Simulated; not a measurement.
# Na2V2Se4, PBE +U: a self-consistent calculation at fixed positions

Program: an electronic-structure code (development build), plane waves with its own PAW datasets. The cell is a known structure type with other elements put in, at an estimated volume. It was generated, and needn't be a real material.

## Input

Lengths are in Å, energies in eV and positions fractional. Keys for the starting density, mixing and convergence are left out.

```yaml
crystal:
  lattice:
    - [1.870953, 1.080193, 6.763032]
    - [-1.870953, 3.240579, 0.0]
    - [1.870953, 5.400965, -6.763032]
  atoms:
    - { symbol: Na, position: [0.0, 0.5, 0.5], spin: 0.0 }
    - { symbol: Na, position: [0.5, 0.5, 0.0], spin: 0.0 }
    - { symbol: V, position: [0.0, 0.0, 0.0], spin: 2.0 }
    - { symbol: V, position: [0.5, 0.0, 0.5], spin: -2.0 }
    - { symbol: Se, position: [0.031, 0.2655, 0.2345], spin: 0.0 }
    - { symbol: Se, position: [0.531, 0.2655, 0.7345], spin: 0.0 }
    - { symbol: Se, position: [0.469, 0.7345, 0.2655], spin: 0.0 }
    - { symbol: Se, position: [0.969, 0.7345, 0.7655], spin: 0.0 }
kpoints:
  mp_grid: { grid: [4, 6, 3], shift: [0.5, 0.0, 0.0] }
magnetization:
  spin_polarized: true
scf:
  occupations: { method: fermi_dirac }
hamiltonian:
  pseudopotentials: { kind: paw }
  xc: pbe
  hubbard:
    projectors: all-electron-ortho-atomic
    sites: [{ species: V, l: d, u: 5.94, j: 0.92 }]
    double_counting: amf
basis:
  ecutwfc: 420
```

## Result

- Free energy: -30685.9867 eV per cell, -3835.7483 eV per atom (its zero depends on the PAW datasets)
- Energy extrapolated to zero smearing: -30685.9862 eV per cell
- Valence electrons: 108
- k-points at the start of the run: 36 (the crystal's symmetry wasn't imposed)
- Spin: collinear, with every site's spin moment under 0.01 μB

Electrons near each atom are the smooth valence density's integral over a sphere (radii in Å: Na 1.40, V 1.40, Se 1.40). The spheres may overlap, only waves up to 11 Å⁻¹ are summed, and the values aren't ionic charges.

| Atom | Electrons |
|---|---|
| Na 1 | 8.29 |
| Na 2 | 8.29 |
| V 3 | 12.12 |
| V 4 | 12.12 |
| Se 5 | 15.17 |
| Se 6 | 15.17 |
| Se 7 | 15.17 |
| Se 8 | 15.17 |

Long-wave Fourier components of the smooth valence density, as its integral over the cell times exp(-iG·r), in electrons:

| h k l | d, Å | Re | Im |
|---|---|---|---|
| 1 0 -1 | 6.763 | 23.8 | 0.00 |
| 2 0 -2 | 3.381 | -7.43 | 0.00 |
| 1 0 1 | 3.200 | -0.67 | 0.00 |
| 0 1 0 | 3.200 | -0.70 | 0.00 |
| 0 1 2 | 3.200 | -0.66 | 0.00 |
| 0 0 2 | 3.087 | -13.4 | 0.00 |
| 1 -1 -1 | 3.087 | -13.4 | 0.00 |
| 1 1 1 | 3.087 | -13.4 | 0.00 |
| 1 1 -1 | 2.731 | 65.8 | 0.00 |
| 2 0 0 | 2.731 | 66.2 | 0.00 |
| 1 -1 -3 | 2.731 | 66.2 | 0.00 |
| 1 0 -3 | 2.532 | -15.9 | 0.00 |
| 2 -1 -2 | 2.532 | -15.8 | 0.00 |
| 2 1 0 | 2.532 | -15.8 | 0.00 |

This state isn't known to be the ground state.
